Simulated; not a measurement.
# Cu10Pb6, r2SCAN: a self-consistent calculation at fixed positions

Program: an electronic-structure code (development build), plane waves with its own PAW datasets. The cell is a known structure type with other elements put in, at an estimated volume. It was generated, and needn't be a real material.

## Input

Lengths are in Å, energies in eV and positions fractional. Keys for the starting density, mixing and convergence are left out.

```yaml
crystal:
  lattice:
    - [7.988698, 0.0, 0.0]
    - [-3.994349, 6.918418, 0.0]
    - [0.0, 0.0, 5.810134]
  atoms:
    - { symbol: Cu, position: [0.3333, 0.6667, 0.0] }
    - { symbol: Cu, position: [0.6666, 0.3333, 0.5] }
    - { symbol: Cu, position: [0.6667, 0.3333, 0.0] }
    - { symbol: Cu, position: [0.3334, 0.6667, 0.5] }
    - { symbol: Pb, position: [0.606, 0.0, 0.25] }
    - { symbol: Pb, position: [0.606, 0.606, 0.75] }
    - { symbol: Pb, position: [0.0, 0.606, 0.25] }
    - { symbol: Pb, position: [0.394, 0.0, 0.75] }
    - { symbol: Pb, position: [0.394, 0.394, 0.25] }
    - { symbol: Pb, position: [0.0, 0.394, 0.75] }
    - { symbol: Cu, position: [0.24, 0.0, 0.25] }
    - { symbol: Cu, position: [0.24, 0.24, 0.75] }
    - { symbol: Cu, position: [0.0, 0.24, 0.25] }
    - { symbol: Cu, position: [0.76, 0.0, 0.75] }
    - { symbol: Cu, position: [0.76, 0.76, 0.25] }
    - { symbol: Cu, position: [0.0, 0.76, 0.75] }
kpoints:
  mp_grid: { grid: [3, 3, 3], shift: [0.0, 0.0, 0.0] }
magnetization:
  spin_polarized: false
scf:
  occupations: { method: fermi_dirac, width: 0.0413 }
  lower_state_search: "off"
hamiltonian:
  pseudopotentials: { kind: paw }
  xc: r2scan
basis:
  ecutwfc: 500
```

## Result

- Free energy: -137829.2434 eV per cell, -8614.3277 eV per atom (its zero depends on the PAW datasets)
- Energy extrapolated to zero smearing: -137829.2144 eV per cell
- Valence electrons: 274
- k-points at the start of the run: 10
- Spin: not polarised

Electrons near each atom are the smooth valence density's integral over a sphere (radii in Å: Cu 1.40, Pb 1.40). The spheres may overlap, only waves up to 11 Å⁻¹ are summed, and the values aren't ionic charges.

| Atom | Electrons |
|---|---|
| Cu 1 | 18.31 |
| Cu 2 | 18.31 |
| Cu 3 | 18.31 |
| Cu 4 | 18.31 |
| Pb 5 | 12.08 |
| Pb 6 | 12.08 |
| Pb 7 | 12.08 |
| Pb 8 | 12.08 |
| Pb 9 | 12.08 |
| Pb 10 | 12.08 |
| Cu 11 | 18.18 |
| Cu 12 | 18.18 |
| Cu 13 | 18.18 |
| Cu 14 | 18.18 |
| Cu 15 | 18.18 |
| Cu 16 | 18.18 |

Long-wave Fourier components of the smooth valence density, as its integral over the cell times exp(-iG·r), in electrons:

| h k l | d, Å | Re | Im |
|---|---|---|---|
| 0 1 0 | 6.918 | -9.40 | 0.00 |
| 1 0 0 | 6.918 | -9.42 | 0.00 |
| 1 -1 0 | 6.918 | -9.42 | 0.00 |
| 1 1 0 | 3.994 | 11.2 | 0.00 |
| 1 -2 0 | 3.994 | 11.2 | 0.00 |
| 2 -1 0 | 3.994 | 11.2 | 0.00 |
| 0 2 0 | 3.459 | -36.1 | 0.00 |
| 2 0 0 | 3.459 | -36.1 | 0.00 |
| 2 -2 0 | 3.459 | -36.1 | 0.00 |
| 1 1 1 | 3.292 | -20.5 | 0.00 |
| 1 1 -1 | 3.292 | 20.5 | 0.00 |
| 1 -2 1 | 3.292 | -20.5 | 0.00 |
| 1 -2 -1 | 3.292 | 20.5 | 0.00 |
| 2 -1 1 | 3.292 | 20.5 | 0.00 |

This state isn't known to be the ground state.
